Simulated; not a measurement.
# Si8F4, BLYP: a self-consistent calculation at fixed positions

Program: an electronic-structure code (development build), plane waves with its own PAW datasets. The cell is a known structure type with other elements put in, at an estimated volume. It was generated, and needn't be a real material.

## Input

Lengths are in Å, energies in eV and positions fractional. Keys for the starting density, mixing and convergence are left out.

```yaml
crystal:
  lattice:
    - [1.690974, 2.928853, 0.0]
    - [-1.690974, 2.928853, 0.0]
    - [0.0, 0.0, 15.734662]
  atoms:
    - { symbol: Si, position: [0.3333, 0.3334, 0.9757] }
    - { symbol: Si, position: [0.6666, 0.6667, 0.4757] }
    - { symbol: Si, position: [0.3333, 0.3334, 0.5243] }
    - { symbol: Si, position: [0.6667, 0.6667, 0.0243] }
    - { symbol: Si, position: [0.3333, 0.3334, 0.75] }
    - { symbol: Si, position: [0.6666, 0.6667, 0.25] }
    - { symbol: Si, position: [0.0, 0.0, 0.25] }
    - { symbol: Si, position: [0.0, 0.0, 0.75] }
    - { symbol: F, position: [0.3333, 0.3334, 0.13759] }
    - { symbol: F, position: [0.6666, 0.6667, 0.63759] }
    - { symbol: F, position: [0.3333, 0.3334, 0.36241] }
    - { symbol: F, position: [0.6667, 0.6667, 0.86241] }
kpoints:
  mp_grid: { grid: [6, 6, 2], shift: [0.0, 0.0, 0.5] }
magnetization:
  spin_polarized: false
scf:
  occupations: { method: fermi_dirac }
  lower_state_search: "off"
hamiltonian:
  pseudopotentials: { kind: paw }
  xc: blyp
basis:
  ecutwfc: 420
```

## Result

- Free energy: -8340.4890 eV per cell, -695.0407 eV per atom (its zero depends on the PAW datasets)
- Energy extrapolated to zero smearing: -8340.4169 eV per cell
- Valence electrons: 60
- k-points at the start of the run: 36
- Spin: not polarised

Electrons near each atom are the smooth valence density's integral over a sphere (radii in Å: Si 1.40, F 0.96). The spheres may overlap, only waves up to 11 Å⁻¹ are summed, and the values aren't ionic charges.

| Atom | Electrons |
|---|---|
| Si 1 | 3.98 |
| Si 2 | 3.98 |
| Si 3 | 3.98 |
| Si 4 | 3.98 |
| Si 5 | 4.48 |
| Si 6 | 4.48 |
| Si 7 | 4.47 |
| Si 8 | 4.47 |
| F 9 | 6.65 |
| F 10 | 6.65 |
| F 11 | 6.65 |
| F 12 | 6.65 |

Long-wave Fourier components of the smooth valence density, as its integral over the cell times exp(-iG·r), in electrons:

| h k l | d, Å | Re | Im |
|---|---|---|---|
| 0 0 2 | 7.867 | -4.85 | 0.00 |
| 0 0 4 | 3.934 | -8.38 | 0.00 |
| 1 1 0 | 2.929 | -11.8 | 0.00 |
| 0 1 0 | 2.929 | -11.8 | 0.00 |
| 1 0 0 | 2.929 | -11.8 | 0.00 |
| 1 1 1 | 2.879 | 11.9 | 0.00 |
| 1 1 -1 | 2.879 | -11.9 | 0.00 |
| 0 1 1 | 2.879 | -11.9 | 0.00 |
| 0 1 -1 | 2.879 | 11.9 | 0.00 |
| 1 0 1 | 2.879 | -11.9 | 0.00 |
| 1 0 -1 | 2.879 | 11.9 | 0.00 |
| 1 1 2 | 2.745 | -0.91 | 0.00 |
| 1 1 -2 | 2.745 | -0.91 | 0.00 |
| 0 1 2 | 2.745 | -0.91 | 0.00 |

This state isn't known to be the ground state.
